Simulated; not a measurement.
# ErPt2I2, r2SCAN: a self-consistent calculation at fixed positions

Program: an electronic-structure code (development build), plane waves with its own PAW datasets. The cell is a slab in vacuum. It was generated, and needn't be a real material.

## Input

Lengths are in Å, energies in eV and positions fractional. Keys for the starting density, mixing and convergence are left out.

```yaml
crystal:
  lattice:
    - [4.697255, 0.0, 0.0]
    - [2.360566, 6.354091, 0.0]
    - [0.0, 0.0, 20.79048363]
  atoms:
    - { symbol: Er, position: [0.894065, 0.207692, 0.52911763] }
    - { symbol: Pt, position: [0.183874, 0.603378, 0.48564642] }
    - { symbol: Pt, position: [0.630861, 0.77055, 0.5911591] }
    - { symbol: I, position: [0.337617, 0.261428, 0.4088409] }
    - { symbol: I, position: [0.562872, 0.844728, 0.44993863] }
kpoints:
  mp_grid: { grid: [4, 3, 1], shift: [0.0, 0.0, 0.0] }
magnetization:
  spin_polarized: false
scf:
  occupations: { method: gaussian, width: 0.055 }
  lower_state_search: standard
hamiltonian:
  pseudopotentials: { kind: paw }
  xc: r2scan
efield:
  axis: 3
  dipole_correction: true
basis:
  ecutwfc: 500
```

## Result

- Free energy: -52222.4673 eV per cell, -10444.4935 eV per atom (its zero depends on the PAW datasets)
- Energy extrapolated to zero smearing: -52222.4243 eV per cell
- Valence electrons: 92
- k-points at the start of the run: 7
- Spin: not polarised

Electrons near each atom are the smooth valence density's integral over a sphere (radii in Å: Er 1.40, Pt 1.40, I 1.40). The spheres may overlap, only waves up to 11 Å⁻¹ are summed, and the values aren't ionic charges.

| Atom | Electrons |
|---|---|
| Er 1 | 19.76 |
| Pt 2 | 16.77 |
| Pt 3 | 16.65 |
| I 4 | 15.13 |
| I 5 | 15.06 |

Long-wave Fourier components of the smooth valence density, as its integral over the cell times exp(-iG·r), in electrons:

| h k l | d, Å | Re | Im |
|---|---|---|---|
| 0 0 1 | 20.791 | -84.1 | -2.29 |
| 0 0 2 | 10.395 | 63.3 | 4.12 |
| 0 0 3 | 6.930 | -36.9 | -5.15 |
| 0 1 0 | 6.354 | 1.51 | 4.49 |
| 0 1 1 | 6.077 | -9.50 | -2.70 |
| 0 1 -1 | 6.077 | 7.63 | -5.09 |
| 0 1 2 | 5.421 | 11.2 | 0.24 |
| 0 1 -2 | 5.421 | -12.5 | 4.28 |
| 0 0 4 | 5.198 | 13.1 | 5.29 |
| 0 1 3 | 4.684 | -4.51 | 2.26 |
| 0 1 -3 | 4.684 | 10.2 | -2.33 |
| 1 1 0 | 4.409 | -15.7 | -4.33 |
| 1 0 0 | 4.403 | -8.97 | 2.05 |
| 1 1 1 | 4.313 | 21.1 | 8.79 |

This state isn't known to be the ground state.
